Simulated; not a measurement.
# Er3In3Rh3, r2SCAN: a self-consistent calculation at fixed positions

Program: an electronic-structure code (development build), plane waves with its own PAW datasets. The cell is strained, with displaced atoms. It was generated, and needn't be a real material.

## Input

Lengths are in Å, energies in eV and positions fractional. Keys for the starting density, mixing and convergence are left out.

```yaml
crystal:
  lattice:
    - [7.467181, 0.089196, 0.005278]
    - [-3.656345, 6.64228, -0.031392]
    - [0.002715, -0.017074, 3.827241]
  atoms:
    - { symbol: Er, position: [0.582936, 0.998298, 0.502215] }
    - { symbol: Er, position: [0.417502, 0.423174, 0.503649] }
    - { symbol: Er, position: [0.000845, 0.581193, 0.508222] }
    - { symbol: In, position: [0.244528, 0.002268, 0.013523] }
    - { symbol: In, position: [0.756668, 0.750311, 0.998774] }
    - { symbol: In, position: [0.001477, 0.242574, 0.998922] }
    - { symbol: Rh, position: [0.009764, 0.009546, 0.500881] }
    - { symbol: Rh, position: [0.333463, 0.664303, 0.997424] }
    - { symbol: Rh, position: [0.667745, 0.332564, 0.988671] }
kpoints:
  mp_grid: { grid: [3, 3, 5], shift: [0.0, 0.0, 0.0] }
magnetization:
  spin_polarized: false
scf:
  occupations: { method: fermi_dirac }
  lower_state_search: standard
hamiltonian:
  pseudopotentials: { kind: paw }
  xc: r2scan
basis:
  ecutwfc: 500
```

## Result

- Free energy: -72377.8245 eV per cell, -8041.9805 eV per atom (its zero depends on the PAW datasets)
- Energy extrapolated to zero smearing: -72377.2379 eV per cell
- Valence electrons: 156
- k-points at the start of the run: 23
- Spin: not polarised

Electrons near each atom are the smooth valence density's integral over a sphere (radii in Å: Er 1.40, In 1.40, Rh 1.40). The spheres may overlap, only waves up to 11 Å⁻¹ are summed, and the values aren't ionic charges.

| Atom | Electrons |
|---|---|
| Er 1 | 19.97 |
| Er 2 | 20.00 |
| Er 3 | 19.98 |
| In 4 | 11.65 |
| In 5 | 11.59 |
| In 6 | 11.65 |
| Rh 7 | 16.49 |
| Rh 8 | 16.28 |
| Rh 9 | 16.27 |

Long-wave Fourier components of the smooth valence density, as its integral over the cell times exp(-iG·r), in electrons:

| h k l | d, Å | Re | Im |
|---|---|---|---|
| 0 1 0 | 6.685 | -3.24 | -0.55 |
| 1 0 0 | 6.585 | -2.27 | -1.05 |
| 1 -1 0 | 6.454 | -1.99 | 0.89 |
| 1 1 0 | 3.867 | 9.73 | 11.1 |
| 0 0 1 | 3.827 | -9.84 | 2.03 |
| 1 -2 0 | 3.788 | 8.95 | 12.7 |
| 2 -1 0 | 3.733 | 9.90 | -14.9 |
| 0 2 0 | 3.343 | 24.3 | -2.75 |
| 0 1 -1 | 3.334 | -3.51 | 1.93 |
| 1 0 -1 | 3.313 | -1.81 | 0.85 |
| 0 1 1 | 3.309 | -2.85 | -1.95 |
| 1 0 1 | 3.305 | -4.30 | 0.63 |
| 1 -1 1 | 3.300 | -2.81 | -1.96 |
| 2 0 0 | 3.292 | 22.6 | -1.57 |

This state isn't known to be the ground state.
